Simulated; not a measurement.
# Li3Pr3In3, PBE: a self-consistent calculation at fixed positions

Program: an electronic-structure code (development build), plane waves with its own PAW datasets. The cell is a known structure type with other elements put in, then strained and with its atoms displaced. It was generated, and needn't be a real material.

## Input

Lengths are in Å, energies in eV and positions fractional. Keys for the starting density, mixing and convergence are left out.

```yaml
crystal:
  lattice:
    - [7.499924, -0.013306, 0.156878]
    - [-3.761485, 6.508939, -0.122727]
    - [0.085468, -0.027861, 4.033633]
  atoms:
    - { symbol: Li, position: [0.286716, 0.646991, 0.065522] }
    - { symbol: Li, position: [0.68551, 0.342432, 0.03176] }
    - { symbol: Li, position: [0.048054, 0.025658, 0.523819] }
    - { symbol: Pr, position: [0.576866, 0.97309, 0.6116] }
    - { symbol: Pr, position: [0.404998, 0.433544, 0.525365] }
    - { symbol: Pr, position: [0.976712, 0.59153, 0.450476] }
    - { symbol: In, position: [0.285862, 0.046735, 0.914654] }
    - { symbol: In, position: [0.708124, 0.723898, 0.0012] }
    - { symbol: In, position: [0.006086, 0.243988, 0.994926] }
kpoints:
  mp_grid: { grid: [3, 3, 5], shift: [0.0, 0.0, 0.0] }
magnetization:
  spin_polarized: false
scf:
  occupations: { method: fermi_dirac }
  lower_state_search: "off"
hamiltonian:
  pseudopotentials: { kind: paw }
  xc: pbe
basis:
  ecutwfc: 420
```

## Result

- Free energy: -38209.5108 eV per cell, -4245.5012 eV per atom (its zero depends on the PAW datasets)
- Energy extrapolated to zero smearing: -38208.8085 eV per cell
- Valence electrons: 87
- k-points at the start of the run: 23
- Spin: not polarised

Electrons near each atom are the smooth valence density's integral over a sphere (radii in Å: Li 1.40, Pr 1.40, In 1.40). The spheres may overlap, only waves up to 11 Å⁻¹ are summed, and the values aren't ionic charges.

| Atom | Electrons |
|---|---|
| Li 1 | 3.04 |
| Li 2 | 2.99 |
| Li 3 | 3.05 |
| Pr 4 | 10.51 |
| Pr 5 | 10.53 |
| Pr 6 | 10.47 |
| In 7 | 11.69 |
| In 8 | 11.66 |
| In 9 | 11.61 |

Long-wave Fourier components of the smooth valence density, as its integral over the cell times exp(-iG·r), in electrons:

| h k l | d, Å | Re | Im |
|---|---|---|---|
| 1 -1 0 | 6.502 | 6.50 | 1.93 |
| 0 1 0 | 6.502 | 0.89 | -0.74 |
| 1 0 0 | 6.485 | -0.97 | -0.97 |
| 0 0 1 | 4.031 | 7.74 | 8.06 |
| 1 -2 0 | 3.757 | -10.1 | -2.17 |
| 2 -1 0 | 3.747 | -12.0 | 1.25 |
| 1 1 0 | 3.747 | -16.5 | -9.57 |
| 1 -1 1 | 3.494 | 7.96 | 2.49 |
| 1 0 1 | 3.470 | 8.16 | -5.02 |
| 0 1 -1 | 3.447 | 5.27 | -13.9 |
| 0 1 1 | 3.405 | 10.6 | 6.45 |
| 1 0 -1 | 3.379 | 2.20 | 8.40 |
| 1 -1 -1 | 3.361 | 7.09 | 1.48 |
| 2 -2 0 | 3.251 | 0.83 | 3.45 |

This state isn't known to be the ground state.
